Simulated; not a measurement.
# TeRb2Cl6, r2SCAN: a self-consistent calculation at fixed positions

Program: an electronic-structure code (development build), plane waves with its own PAW datasets. The cell is disordered. It was generated, and needn't be a real material.

## Input

Lengths are in Å, energies in eV and positions fractional. Keys for the starting density, mixing and convergence are left out.

```yaml
crystal:
  lattice:
    - [6.156556, -0.632453, -0.504706]
    - [0.25605, 6.360559, -0.477314]
    - [-0.958786, -1.094858, 7.624255]
  atoms:
    - { symbol: Te, position: [0.612366, 0.531996, 0.42303] }
    - { symbol: Rb, position: [0.129532, 0.908715, 0.58095] }
    - { symbol: Rb, position: [0.334263, 0.51939, 0.953123] }
    - { symbol: Cl, position: [0.608648, 0.076319, 0.453126] }
    - { symbol: Cl, position: [0.249063, 0.030166, 0.189523] }
    - { symbol: Cl, position: [0.905468, 0.184626, 0.009304] }
    - { symbol: Cl, position: [0.799986, 0.87108, 0.161418] }
    - { symbol: Cl, position: [0.669741, 0.84132, 0.771999] }
    - { symbol: Cl, position: [0.77918, 0.388402, 0.74841] }
kpoints:
  mp_grid: { grid: [3, 3, 3], shift: [0.5, 0.5, 0.5] }
magnetization:
  spin_polarized: false
scf:
  occupations: { method: fermi_dirac }
  lower_state_search: "off"
hamiltonian:
  pseudopotentials: { kind: paw }
  xc: r2scan
basis:
  ecutwfc: 500
```

## Result

- Free energy: -20056.7279 eV per cell, -2228.5253 eV per atom (its zero depends on the PAW datasets)
- Energy extrapolated to zero smearing: -20056.6456 eV per cell
- Valence electrons: 76
- k-points at the start of the run: 14
- Spin: not polarised

Electrons near each atom are the smooth valence density's integral over a sphere (radii in Å: Te 1.40, Rb 1.40, Cl 1.28). The spheres may overlap, only waves up to 11 Å⁻¹ are summed, and the values aren't ionic charges.

| Atom | Electrons |
|---|---|
| Te 1 | 13.77 |
| Rb 2 | 7.44 |
| Rb 3 | 7.44 |
| Cl 4 | 6.06 |
| Cl 5 | 6.06 |
| Cl 6 | 6.05 |
| Cl 7 | 6.10 |
| Cl 8 | 6.09 |
| Cl 9 | 6.09 |

Long-wave Fourier components of the smooth valence density, as the integral over the cell of the density times exp(-iG·r), in electrons:

| h k l | d, Å | Re | Im |
|---|---|---|---|
| 0 0 1 | 7.412 | -5.29 | -1.77 |
| 0 1 0 | 6.197 | 1.89 | 3.73 |
| 1 0 0 | 6.068 | -8.64 | 15.6 |
| 0 1 -1 | 5.419 | 2.55 | -0.26 |
| 1 0 -1 | 5.254 | 13.0 | -11.1 |
| 1 -1 0 | 4.572 | 12.3 | -1.76 |
| 0 1 1 | 4.286 | 1.91 | -8.22 |
| 1 0 1 | 4.284 | 8.14 | -3.70 |
| 1 1 -1 | 4.172 | -3.68 | 6.12 |
| 1 1 0 | 4.132 | 12.4 | -8.62 |
| 1 -1 1 | 3.923 | -5.66 | 9.95 |
| 1 -1 -1 | 3.861 | 3.30 | 25.6 |
| 0 0 2 | 3.706 | 7.40 | 3.46 |
| 0 1 -2 | 3.570 | -8.54 | 14.2 |

This state isn't known to be the ground state.
